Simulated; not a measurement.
# Mg3Sb2, PBE: a self-consistent calculation at fixed positions

Program: an electronic-structure code (development build), plane waves with its own PAW datasets. The cell is strained, with displaced atoms. It was generated, and needn't be a real material.

## Input

Lengths are in Å, energies in eV and positions fractional. Keys for the starting density, mixing and convergence are left out.

```yaml
crystal:
  lattice:
    - [2.307332, 4.009989, -0.240225]
    - [-2.286725, 3.998091, -0.165986]
    - [-0.117358, -0.370739, 7.234565]
  atoms:
    - { symbol: Mg, position: [0.993195, 0.005191, 0.993329] }
    - { symbol: Sb, position: [0.32404, 0.352929, 0.235418] }
    - { symbol: Sb, position: [0.666699, 0.670739, 0.761256] }
    - { symbol: Mg, position: [0.334018, 0.333124, 0.627389] }
    - { symbol: Mg, position: [0.669362, 0.669547, 0.371756] }
kpoints:
  mp_grid: { grid: [5, 5, 3], shift: [0.5, 0.0, 0.0] }
magnetization:
  spin_polarized: false
scf:
  occupations: { method: fermi_dirac }
  lower_state_search: "off"
hamiltonian:
  pseudopotentials: { kind: paw }
  xc: pbe
basis:
  ecutwfc: 420
```

## Result

- Free energy: -18742.1123 eV per cell, -3748.4225 eV per atom (its zero depends on the PAW datasets)
- Energy extrapolated to zero smearing: -18742.1080 eV per cell
- Valence electrons: 60
- k-points at the start of the run: 38
- Spin: not polarised

Electrons near each atom are the smooth valence density's integral over a sphere (radii in Å: Mg 1.40, Sb 1.40). The spheres may overlap, only waves up to 11 Å⁻¹ are summed, and the values aren't ionic charges.

| Atom | Electrons |
|---|---|
| Mg 1 | 8.67 |
| Sb 2 | 13.26 |
| Sb 3 | 13.27 |
| Mg 4 | 8.95 |
| Mg 5 | 8.95 |

Long-wave Fourier components of the smooth valence density, as its integral over the cell times exp(-iG·r), in electrons:

| h k l | d, Å | Re | Im |
|---|---|---|---|
| 0 0 1 | 7.204 | -1.42 | 0.36 |
| 1 1 0 | 3.988 | -10.9 | 0.72 |
| 1 0 0 | 3.985 | -10.3 | 0.12 |
| 0 1 0 | 3.975 | -11.7 | 0.70 |
| 1 1 -1 | 3.650 | 3.62 | 0.49 |
| 1 0 -1 | 3.609 | 20.5 | 0.39 |
| 0 0 2 | 3.602 | -13.2 | 0.21 |
| 0 1 -1 | 3.515 | 19.1 | -1.87 |
| 0 1 1 | 3.447 | 4.42 | 1.11 |
| 1 0 1 | 3.376 | 3.80 | -0.20 |
| 1 1 1 | 3.348 | 19.7 | -0.12 |
| 1 1 -2 | 2.819 | 0.97 | -0.60 |
| 1 0 -2 | 2.783 | 29.0 | -0.40 |
| 0 1 -2 | 2.700 | 29.3 | -1.97 |

This state isn't known to be the ground state.
